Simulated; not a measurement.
# Zn2C2O6, PBE: a self-consistent calculation at fixed positions

Program: an electronic-structure code (development build), plane waves with its own PAW datasets. The cell is strained, with displaced atoms. It was generated, and needn't be a real material.

## Input

Lengths are in Å, energies in eV and positions fractional. Keys for the starting density, mixing and convergence are left out.

```yaml
crystal:
  lattice:
    - [4.732037, -0.125261, -0.076082]
    - [-2.474498, 4.053942, 0.117999]
    - [-2.484074, 1.49245, 5.057927]
  atoms:
    - { symbol: Zn, position: [0.022121, 0.006303, 0.006] }
    - { symbol: Zn, position: [0.488507, 0.495534, 0.502814] }
    - { symbol: C, position: [0.250629, 0.736348, 0.757723] }
    - { symbol: C, position: [0.743775, 0.227367, 0.264213] }
    - { symbol: O, position: [0.525514, 0.751049, 0.760558] }
    - { symbol: O, position: [0.254399, 0.029782, 0.752741] }
    - { symbol: O, position: [0.974741, 0.462785, 0.759602] }
    - { symbol: O, position: [0.48962, 0.259246, 0.253027] }
    - { symbol: O, position: [0.764525, 0.973501, 0.261235] }
    - { symbol: O, position: [0.023666, 0.526336, 0.243486] }
kpoints:
  mp_grid: { grid: [5, 5, 4], shift: [0.0, 0.5, 0.5] }
magnetization:
  spin_polarized: false
scf:
  occupations: { method: fermi_dirac }
  lower_state_search: "off"
hamiltonian:
  pseudopotentials: { kind: paw }
  xc: pbe
basis:
  ecutwfc: 420
```

## Result

- Free energy: -10543.1937 eV per cell, -1054.3194 eV per atom (its zero depends on the PAW datasets)
- Energy extrapolated to zero smearing: -10543.1937 eV per cell
- Valence electrons: 68
- k-points at the start of the run: 50
- Spin: not polarised

Electrons near each atom are the smooth valence density's integral over a sphere (radii in Å: Zn 1.40, C 1.06, O 0.95). The spheres may overlap, only waves up to 11 Å⁻¹ are summed, and the values aren't ionic charges.

| Atom | Electrons |
|---|---|
| Zn 1 | 11.46 |
| Zn 2 | 11.41 |
| C 3 | 5.95 |
| C 4 | 6.01 |
| O 5 | 6.01 |
| O 6 | 5.89 |
| O 7 | 6.05 |
| O 8 | 6.02 |
| O 9 | 5.99 |
| O 10 | 5.96 |

Long-wave Fourier components of the smooth valence density, as the integral over the cell of the density times exp(-iG·r), in electrons:

| h k l | d, Å | Re | Im |
|---|---|---|---|
| 0 0 1 | 4.988 | 0.40 | -0.19 |
| 1 -1 -1 | 4.059 | 0.10 | -0.88 |
| 1 0 0 | 3.834 | 0.11 | -1.49 |
| 0 1 0 | 3.814 | -0.07 | -1.04 |
| 0 1 1 | 3.575 | 6.61 | -0.09 |
| 1 -1 0 | 3.566 | 7.02 | 0.10 |
| 1 0 -1 | 3.519 | 6.47 | -0.29 |
| 1 -1 -2 | 2.850 | 26.5 | 0.41 |
| 1 0 1 | 2.715 | 25.5 | -1.89 |
| 0 1 -1 | 2.676 | 23.6 | 0.90 |
| 0 0 2 | 2.494 | -11.3 | 1.11 |
| 0 1 2 | 2.439 | -0.10 | 0.06 |
| 1 0 -2 | 2.398 | 0.60 | -1.13 |
| 1 -1 1 | 2.377 | -0.87 | -1.44 |

This state isn't known to be the ground state.
